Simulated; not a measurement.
# Mo6As8, LDA: a self-consistent calculation at fixed positions

Program: an electronic-structure code (development build), plane waves with its own PAW datasets. The cell is a known structure type with other elements put in, at an estimated volume. It was generated, and needn't be a real material.

## Input

Lengths are in Å, energies in eV and positions fractional. Keys for the starting density, mixing and convergence are left out.

```yaml
crystal:
  lattice:
    - [4.594016, 2.652353, 3.512493]
    - [-4.594016, 2.652353, 3.512493]
    - [0.0, -5.304715, 3.512493]
  atoms:
    - { symbol: Mo, position: [0.95521, 0.25991, 0.08152] }
    - { symbol: Mo, position: [0.08152, 0.95521, 0.25991] }
    - { symbol: Mo, position: [0.25991, 0.08152, 0.95521] }
    - { symbol: Mo, position: [0.04479, 0.74009, 0.91848] }
    - { symbol: Mo, position: [0.91848, 0.04479, 0.74009] }
    - { symbol: Mo, position: [0.74009, 0.91848, 0.04479] }
    - { symbol: As, position: [0.29112, 0.29112, 0.29112] }
    - { symbol: As, position: [0.70888, 0.70888, 0.70888] }
    - { symbol: As, position: [0.87742, 0.61856, 0.24499] }
    - { symbol: As, position: [0.24499, 0.87742, 0.61856] }
    - { symbol: As, position: [0.61856, 0.24499, 0.87742] }
    - { symbol: As, position: [0.12258, 0.38144, 0.75501] }
    - { symbol: As, position: [0.75501, 0.12258, 0.38144] }
    - { symbol: As, position: [0.38144, 0.75501, 0.12258] }
kpoints:
  mp_grid: { grid: [3, 3, 3], shift: [0.0, 0.0, 0.0] }
magnetization:
  spin_polarized: false
scf:
  occupations: { method: fermi_dirac, width: 0.0202 }
  lower_state_search: "off"
hamiltonian:
  pseudopotentials: { kind: paw }
  xc: lda
basis:
  ecutwfc: 420
```

## Result

- Free energy: -67242.0414 eV per cell, -4803.0030 eV per atom (its zero depends on the PAW datasets)
- Energy extrapolated to zero smearing: -67242.0319 eV per cell
- Valence electrons: 204
- k-points at the start of the run: 6
- Spin: not polarised

Electrons near each atom are the smooth valence density's integral over a sphere (radii in Å: Mo 1.40, As 1.40). The spheres may overlap, only waves up to 11 Å⁻¹ are summed, and the values aren't ionic charges.

| Atom | Electrons |
|---|---|
| Mo 1 | 13.60 |
| Mo 2 | 13.60 |
| Mo 3 | 13.60 |
| Mo 4 | 13.60 |
| Mo 5 | 13.60 |
| Mo 6 | 13.60 |
| As 7 | 14.21 |
| As 8 | 14.21 |
| As 9 | 14.31 |
| As 10 | 14.31 |
| As 11 | 14.31 |
| As 12 | 14.31 |
| As 13 | 14.31 |
| As 14 | 14.31 |

Long-wave Fourier components of the smooth valence density, as its integral over the cell times exp(-iG·r), in electrons:

| h k l | d, Å | Re | Im |
|---|---|---|---|
| 0 0 1 | 6.350 | 36.4 | 0.00 |
| 1 0 0 | 6.350 | 36.4 | 0.00 |
| 0 1 0 | 6.350 | 36.4 | 0.00 |
| 0 1 -1 | 4.594 | 6.60 | 0.00 |
| 1 0 -1 | 4.594 | 6.60 | 0.00 |
| 1 -1 0 | 4.594 | 6.60 | 0.00 |
| 0 1 1 | 4.393 | 1.52 | 0.00 |
| 1 0 1 | 4.393 | 1.52 | 0.00 |
| 1 1 0 | 4.393 | 1.52 | 0.00 |
| 1 1 -1 | 3.722 | -4.39 | 0.00 |
| 1 -1 1 | 3.722 | -4.39 | 0.00 |
| 1 -1 -1 | 3.722 | -4.39 | 0.00 |
| 1 1 1 | 3.513 | -3.68 | 0.00 |
| 0 0 2 | 3.175 | -30.3 | 0.00 |

This state isn't known to be the ground state.
